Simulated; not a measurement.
# V6Pb2, HSE06: a self-consistent calculation at fixed positions

Program: an electronic-structure code (development build), plane waves with its own PAW datasets. The cell is a crystal's, with a point defect. It was generated, and needn't be a real material.

## Input

Lengths are in Å, energies in eV and positions fractional. Keys for the starting density, mixing and convergence are left out.

```yaml
crystal:
  lattice:
    - [5.114705, 0.071064, 0.100219]
    - [0.071064, 4.979227, 0.144622]
    - [0.100219, 0.144622, 5.026669]
  atoms:
    - { symbol: V, position: [0.034461, 0.033784, 0.008907] }
    - { symbol: Pb, position: [0.492478, 0.509832, 0.554866] }
    - { symbol: V, position: [0.272416, 0.022424, 0.512082] }
    - { symbol: V, position: [0.505438, 0.742867, 0.977358] }
    - { symbol: V, position: [0.748084, 0.99452, 0.522642] }
    - { symbol: V, position: [0.529672, 0.271702, 0.990911] }
    - { symbol: V, position: [0.96606, 0.504779, 0.771644] }
    - { symbol: Pb, position: [0.998733, 0.499585, 0.224443] }
kpoints:
  mp_grid: { grid: [2, 2, 2], shift: [0, 0, 0] }
magnetization:
  spin_polarized: false
scf:
  occupations: { method: fermi_dirac }
hamiltonian:
  pseudopotentials: { kind: paw }
  xc: hse06
basis:
  ecutwfc: 420
```

## Result

The hybrid ran on the mesh above. Its free energy and density were then corrected to a 4×4×4 mesh, by adding the change that a PBE run showed between the two meshes.

- Free energy: -41280.9133 eV per cell, -5160.1142 eV per atom (its zero depends on the PAW datasets)
- Valence electrons: 106
- k-points at the start of the run: 8
- Spin: not polarised

Electrons near each atom are the smooth valence density's integral over a sphere (radii in Å: V 1.40, Pb 1.40). The spheres may overlap, only waves up to 11 Å⁻¹ are summed, and the values aren't ionic charges.

| Atom | Electrons |
|---|---|
| V 1 | 12.21 |
| Pb 2 | 12.64 |
| V 3 | 12.19 |
| V 4 | 12.38 |
| V 5 | 12.18 |
| V 6 | 12.42 |
| V 7 | 12.55 |
| Pb 8 | 12.54 |

Long-wave Fourier components of the smooth valence density, as the integral over the cell of the density times exp(-iG·r), in electrons:

| h k l | d, Å | Re | Im |
|---|---|---|---|
| 1 0 0 | 5.110 | -1.96 | 2.07 |
| 0 0 1 | 5.018 | 3.95 | 7.79 |
| 0 1 0 | 4.972 | -2.23 | -2.39 |
| 1 0 1 | 3.651 | 0.43 | -4.48 |
| 0 1 1 | 3.637 | -6.89 | -3.68 |
| 1 1 0 | 3.612 | -0.74 | -6.05 |
| 1 -1 0 | 3.517 | 0.63 | -1.41 |
| 1 0 -1 | 3.514 | 5.66 | 5.74 |
| 0 1 -1 | 3.435 | -4.13 | 0.71 |
| 1 1 1 | 3.031 | 5.09 | -2.86 |
| 1 -1 -1 | 2.899 | -1.30 | -2.59 |
| 1 -1 1 | 2.861 | -0.43 | 0.35 |
| 1 1 -1 | 2.841 | 2.20 | -5.25 |
| 2 0 0 | 2.555 | 25.7 | -0.64 |

This state isn't known to be the ground state.
